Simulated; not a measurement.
# B3N6Sr5, r2SCAN: a self-consistent calculation at fixed positions

Program: an electronic-structure code (development build), plane waves with its own PAW datasets. The cell is a known structure type with other elements put in, then strained and with its atoms displaced. It was generated, and needn't be a real material.

## Input

Lengths are in Å, energies in eV and positions fractional. Keys for the starting density, mixing and convergence are left out.

```yaml
crystal:
  lattice:
    - [-3.564365, 3.766626, 4.069111]
    - [3.603134, -3.756647, 4.097901]
    - [3.811315, 4.003597, -4.059132]
  atoms:
    - { symbol: B, position: [0.994068, 0.505582, 0.495448] }
    - { symbol: B, position: [0.505248, 0.004147, 0.510899] }
    - { symbol: B, position: [0.495251, 0.511927, 0.0014] }
    - { symbol: "N", position: [0.000609, 0.329313, 0.304448] }
    - { symbol: "N", position: [0.319948, 0.995247, 0.299159] }
    - { symbol: "N", position: [0.999126, 0.677143, 0.675311] }
    - { symbol: "N", position: [0.674279, 0.992522, 0.679917] }
    - { symbol: "N", position: [0.314852, 0.315071, 0.987091] }
    - { symbol: "N", position: [0.68991, 0.659672, 0.989627] }
    - { symbol: Sr, position: [0.990654, 0.98573, 0.994957] }
    - { symbol: Sr, position: [0.494452, 0.491667, 0.496092] }
    - { symbol: Sr, position: [0.499265, 0.994604, 0.002736] }
    - { symbol: Sr, position: [0.018674, 0.025624, 0.511403] }
    - { symbol: Sr, position: [0.999835, 0.500959, 0.003084] }
kpoints:
  mp_grid: { grid: [3, 3, 3], shift: [0.5, 0.5, 0.0] }
magnetization:
  spin_polarized: false
scf:
  occupations: { method: gaussian, width: 0.0849 }
  lower_state_search: "off"
hamiltonian:
  pseudopotentials: { kind: paw }
  xc: r2scan
basis:
  ecutwfc: 500
```

## Result

- Free energy: -20568.8651 eV per cell, -1469.2047 eV per atom (its zero depends on the PAW datasets)
- Energy extrapolated to zero smearing: -20568.8583 eV per cell
- Valence electrons: 89
- k-points at the start of the run: 14
- Spin: not polarised

Electrons near each atom are the smooth valence density's integral over a sphere (radii in Å: B 1.15, N 1.02, Sr 1.40). The spheres may overlap, only waves up to 11 Å⁻¹ are summed, and the values aren't ionic charges.

| Atom | Electrons |
|---|---|
| B 1 | 4.42 |
| B 2 | 3.78 |
| B 3 | 3.51 |
| N 4 | 5.06 |
| N 5 | 4.92 |
| N 6 | 5.18 |
| N 7 | 5.07 |
| N 8 | 4.93 |
| N 9 | 4.97 |
| Sr 10 | 8.35 |
| Sr 11 | 8.02 |
| Sr 12 | 8.05 |
| Sr 13 | 8.02 |
| Sr 14 | 8.08 |

Long-wave Fourier components of the smooth valence density, as its integral over the cell times exp(-iG·r), in electrons:

| h k l | d, Å | Re | Im |
|---|---|---|---|
| 1 0 0 | 5.630 | 7.07 | -0.68 |
| 0 1 -1 | 5.619 | 6.97 | 0.82 |
| 0 0 1 | 5.538 | 7.66 | 0.60 |
| 0 1 0 | 5.512 | 5.91 | -0.35 |
| 1 0 -1 | 5.458 | 7.43 | 0.70 |
| 1 -1 0 | 5.190 | 6.07 | -0.66 |
| 1 1 -1 | 4.083 | -1.35 | 0.36 |
| 1 -1 1 | 3.879 | -1.75 | 0.98 |
| 1 -1 -1 | 3.701 | -1.39 | -2.32 |
| 1 1 0 | 3.300 | -8.42 | -0.76 |
| 1 1 -2 | 3.273 | -5.60 | 0.22 |
| 1 0 1 | 3.249 | -7.18 | 0.62 |
| 0 1 -2 | 3.234 | -7.99 | 1.71 |
| 0 2 -1 | 3.218 | -6.89 | 2.00 |

This state isn't known to be the ground state.
